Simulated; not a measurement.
# Dy2SeClO4H4, a composed functional: a self-consistent calculation at fixed positions

Program: an electronic-structure code (development build), plane waves with its own PAW datasets. The cell is a crystal's, with a point defect. It was generated, and needn't be a real material.

## Input

Lengths are in Å, energies in eV and positions fractional. Keys for the starting density, mixing and convergence are left out.

```yaml
crystal:
  lattice:
    - [6.074529, -0.115302, -0.027068]
    - [-0.067867, 3.61408, 0.01302]
    - [-2.035692, 0.060586, 6.122501]
  atoms:
    - { symbol: Dy, position: [0.293887, 0.251183, 0.118295] }
    - { symbol: Dy, position: [0.709758, 0.746637, 0.882708] }
    - { symbol: Se, position: [0.236979, 0.752696, 0.432264] }
    - { symbol: Cl, position: [0.762929, 0.244591, 0.56408] }
    - { symbol: O, position: [0.099678, 0.750311, 0.909443] }
    - { symbol: O, position: [0.899554, 0.251235, 0.09165] }
    - { symbol: H, position: [0.122125, 0.751973, 0.768394] }
    - { symbol: H, position: [0.874815, 0.255925, 0.230389] }
    - { symbol: O, position: [0.552126, 0.745829, 0.164648] }
    - { symbol: O, position: [0.444784, 0.254208, 0.838061] }
    - { symbol: H, position: [0.668754, 0.743922, 0.303707] }
    - { symbol: H, position: [0.335013, 0.249586, 0.692773] }
kpoints:
  mp_grid: { grid: [3, 5, 3], shift: [0.5, 0.5, 0.5] }
magnetization:
  spin_polarized: false
scf:
  occupations: { method: fermi_dirac }
  lower_state_search: "off"
hamiltonian:
  pseudopotentials: { kind: paw }
  xc: { exchange: { pbe: 0.13, slater: 0.87 }, correlation: pbe }
basis:
  ecutwfc: 420
```

## Result

- Free energy: -29363.7394 eV per cell, -2446.9783 eV per atom (its zero depends on the PAW datasets)
- Energy extrapolated to zero smearing: -29362.9580 eV per cell
- Valence electrons: 91
- k-points at the start of the run: 23
- Spin: not polarised

Electrons near each atom are the smooth valence density's integral over a sphere (radii in Å: Dy 1.40, Se 1.40, Cl 1.28, O 0.95, H 0.66). The spheres may overlap, only waves up to 11 Å⁻¹ are summed, and the values aren't ionic charges.

| Atom | Electrons |
|---|---|
| Dy 1 | 18.00 |
| Dy 2 | 17.94 |
| Se 3 | 14.87 |
| Cl 4 | 6.15 |
| O 5 | 5.83 |
| O 6 | 5.83 |
| H 7 | 1.05 |
| H 8 | 1.07 |
| O 9 | 5.84 |
| O 10 | 5.83 |
| H 11 | 1.09 |
| H 12 | 1.06 |

Long-wave Fourier components of the smooth valence density, as its integral over the cell times exp(-iG·r), in electrons:

| h k l | d, Å | Re | Im |
|---|---|---|---|
| 0 0 1 | 6.113 | 22.1 | -3.79 |
| 1 0 0 | 5.753 | -8.47 | -8.37 |
| 1 0 -1 | 5.076 | 15.1 | 7.48 |
| 1 0 1 | 3.648 | -22.0 | 7.10 |
| 0 1 0 | 3.612 | -0.36 | 7.75 |
| 1 0 -2 | 3.148 | 13.7 | -5.32 |
| 0 1 1 | 3.119 | -9.27 | -6.81 |
| 1 -1 0 | 3.106 | 8.33 | -1.19 |
| 0 1 -1 | 3.100 | 7.83 | -6.62 |
| 0 0 2 | 3.057 | 9.75 | 5.67 |
| 1 1 0 | 3.014 | -7.55 | 0.59 |
| 2 0 -1 | 2.998 | -4.67 | -1.39 |
| 1 -1 -1 | 2.994 | 20.3 | -3.00 |
| 1 1 -1 | 2.895 | -19.5 | 2.71 |

This state isn't known to be the ground state.
